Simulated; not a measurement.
# In6U2, PBE: a self-consistent calculation at fixed positions

Program: an electronic-structure code (development build), plane waves with its own PAW datasets. The cell matches entry 1538102 of the Crystallography Open Database, at 1.039 times its volume per atom.

## Input

Lengths are in Å, energies in eV and positions fractional. Keys for the starting density, mixing and convergence are left out.

```yaml
crystal:
  lattice:
    - [4.65331265, 0.0, 4.65331265]
    - [0.0, 4.65331265, 0.0]
    - [4.65331265, 0.0, -4.65331265]
  atoms:
    - { symbol: In, position: [0.25, 0.5, 0.75], spin: 0.0 }
    - { symbol: In, position: [0.75, 0.5, 0.25], spin: 0.0 }
    - { symbol: In, position: [0.0, 0.0, 0.5], spin: 0.0 }
    - { symbol: In, position: [0.5, 0.0, 0.0], spin: 0.0 }
    - { symbol: In, position: [0.25, 0.5, 0.25], spin: 0.0 }
    - { symbol: In, position: [0.75, 0.5, 0.75], spin: 0.0 }
    - { symbol: U, position: [0.0, 0.0, 0.0], spin: 2.0 }
    - { symbol: U, position: [0.5, 0.0, 0.5], spin: -2.0 }
kpoints:
  mp_grid: { grid: [3, 4, 3], shift: [0.0, 0.0, 0.0] }
magnetization:
  spin_polarized: true
scf:
  occupations: { method: tetrahedron }
hamiltonian:
  pseudopotentials: { kind: paw }
  xc: pbe
basis:
  ecutwfc: 420
```

## Result

- Free energy: -61768.3415 eV per cell, -7721.0427 eV per atom (its zero depends on the PAW datasets)
- Valence electrons: 106
- k-points at the start of the run: 9
- Spin: collinear
- Total spin moment of the cell: about 0.0 μB

Electrons near each atom are the smooth valence density's integral over a sphere (radii in Å: In 1.40, U 1.40). The spheres may overlap, only waves up to 11 Å⁻¹ are summed, and the values aren't ionic charges. The spin moments are the program's own, from other spheres that don't overlap.

| Atom | Electrons | Spin moment, μB |
|---|---|---|
| In 1 | 11.50 | 0.00 |
| In 2 | 11.50 | 0.00 |
| In 3 | 11.49 | 0.00 |
| In 4 | 11.49 | 0.00 |
| In 5 | 11.50 | 0.00 |
| In 6 | 11.50 | 0.00 |
| U 7 | 10.87 | 2.44 |
| U 8 | 10.87 | -2.44 |

Long-wave Fourier components of the smooth valence density, as the integral over the cell of the density times exp(-iG·r), in electrons:

| h k l | d, Å | Re | Im |
|---|---|---|---|
| 0 1 0 | 4.653 | -1.78 | 0.00 |
| 1 0 1 | 4.653 | -1.77 | 0.00 |
| 1 0 -1 | 4.653 | -1.77 | 0.00 |
| 0 0 2 | 3.290 | -3.93 | 0.00 |
| 1 1 1 | 3.290 | -3.90 | 0.00 |
| 1 1 -1 | 3.290 | -3.90 | 0.00 |
| 1 -1 1 | 3.290 | -3.90 | 0.00 |
| 1 -1 -1 | 3.290 | -3.90 | 0.00 |
| 2 0 0 | 3.290 | -3.93 | 0.00 |
| 0 1 2 | 2.687 | 49.6 | 0.00 |
| 0 1 -2 | 2.687 | 49.6 | 0.00 |
| 2 1 0 | 2.687 | 49.6 | 0.00 |
| 2 -1 0 | 2.687 | 49.6 | 0.00 |
| 0 2 0 | 2.327 | 41.2 | 0.00 |

This state isn't known to be the ground state. An open f shell has many self-consistent states, and a run often ends in a higher one.
